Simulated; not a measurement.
# Ge2H2Y2Zn2Mn2O7, PBE: a self-consistent calculation at fixed positions

Program: an electronic-structure code (development build), plane waves with its own PAW datasets. The cell is a stack of two films. It was generated, and needn't be a real material.

## Input

Lengths are in Å, energies in eV and positions fractional. Keys for the starting density, mixing and convergence are left out.

```yaml
crystal:
  lattice:
    - [5.500253, 0.12373, 0.04636]
    - [0.55085, 7.659884, -0.039536]
    - [0.051198, -0.033373, 6.269737]
  atoms:
    - { symbol: Ge, position: [0.599376, 0.744283, 0.300323] }
    - { symbol: Ge, position: [0.583676, 0.235672, 0.069574] }
    - { symbol: H, position: [0.356991, 0.048895, 0.419125] }
    - { symbol: H, position: [0.837375, 0.049006, 0.414298] }
    - { symbol: "Y", position: [0.097652, 0.282046, 0.039902] }
    - { symbol: "Y", position: [0.088591, 0.707564, 0.324096] }
    - { symbol: Zn, position: [0.709109, 0.84743, 0.630652] }
    - { symbol: Zn, position: [0.11123, 0.50827, 0.767945] }
    - { symbol: Mn, position: [0.632775, 0.282795, 0.606831] }
    - { symbol: Mn, position: [0.185923, 0.073885, 0.795792] }
    - { symbol: O, position: [0.448937, 0.237901, 0.885718] }
    - { symbol: O, position: [0.37707, 0.109151, 0.494895] }
    - { symbol: O, position: [0.9041, 0.676211, 0.695519] }
    - { symbol: O, position: [0.467229, 0.84713, 0.816755] }
    - { symbol: O, position: [0.962743, 0.334395, 0.75424] }
    - { symbol: O, position: [0.331745, 0.521049, 0.597174] }
    - { symbol: O, position: [0.835593, 0.024801, 0.644694] }
kpoints:
  mp_grid: { grid: [4, 3, 3], shift: [0.0, 0.0, 0.0] }
magnetization:
  spin_polarized: false
scf:
  occupations: { method: fermi_dirac }
  lower_state_search: "off"
hamiltonian:
  pseudopotentials: { kind: paw }
  xc: pbe
basis:
  ecutwfc: 420
```

## Result

- Free energy: -34700.1127 eV per cell, -2041.1831 eV per atom (its zero depends on the PAW datasets)
- Energy extrapolated to zero smearing: -34699.8283 eV per cell
- Valence electrons: 148
- k-points at the start of the run: 19
- Spin: not polarised

Electrons near each atom are the smooth valence density's integral over a sphere (radii in Å: Ge 1.40, H 0.66, Y 1.40, Zn 1.40, Mn 1.40, O 0.95). The spheres may overlap, only waves up to 11 Å⁻¹ are summed, and the values aren't ionic charges.

| Atom | Electrons |
|---|---|
| Ge 1 | 12.81 |
| Ge 2 | 15.09 |
| H 3 | 2.18 |
| H 4 | 0.51 |
| Y 5 | 9.74 |
| Y 6 | 8.80 |
| Zn 7 | 14.07 |
| Zn 8 | 14.19 |
| Mn 9 | 14.15 |
| Mn 10 | 14.57 |
| O 11 | 6.30 |
| O 12 | 6.09 |
| O 13 | 5.84 |
| O 14 | 5.53 |
| O 15 | 5.87 |
| O 16 | 5.69 |
| O 17 | 5.77 |

Long-wave Fourier components of the smooth valence density, as its integral over the cell times exp(-iG·r), in electrons:

| h k l | d, Å | Re | Im |
|---|---|---|---|
| 0 1 0 | 7.645 | 5.59 | -15.3 |
| 0 0 1 | 6.269 | -11.2 | 39.3 |
| 1 0 0 | 5.477 | -9.58 | 2.74 |
| 0 1 -1 | 4.875 | -18.4 | -26.9 |
| 0 1 1 | 4.821 | 15.6 | -18.9 |
| 1 1 0 | 4.665 | -21.0 | 12.2 |
| 1 -1 0 | 4.266 | -3.24 | -0.96 |
| 1 0 1 | 4.160 | 10.7 | -1.41 |
| 1 0 -1 | 4.089 | -1.43 | -27.5 |
| 0 2 0 | 3.823 | -31.4 | -4.82 |
| 1 1 1 | 3.757 | -5.11 | -18.5 |
| 1 1 -1 | 3.728 | 0.13 | -1.28 |
| 1 -1 1 | 3.560 | -4.16 | -5.50 |
| 1 -1 -1 | 3.494 | -1.96 | -2.23 |

This state isn't known to be the ground state.
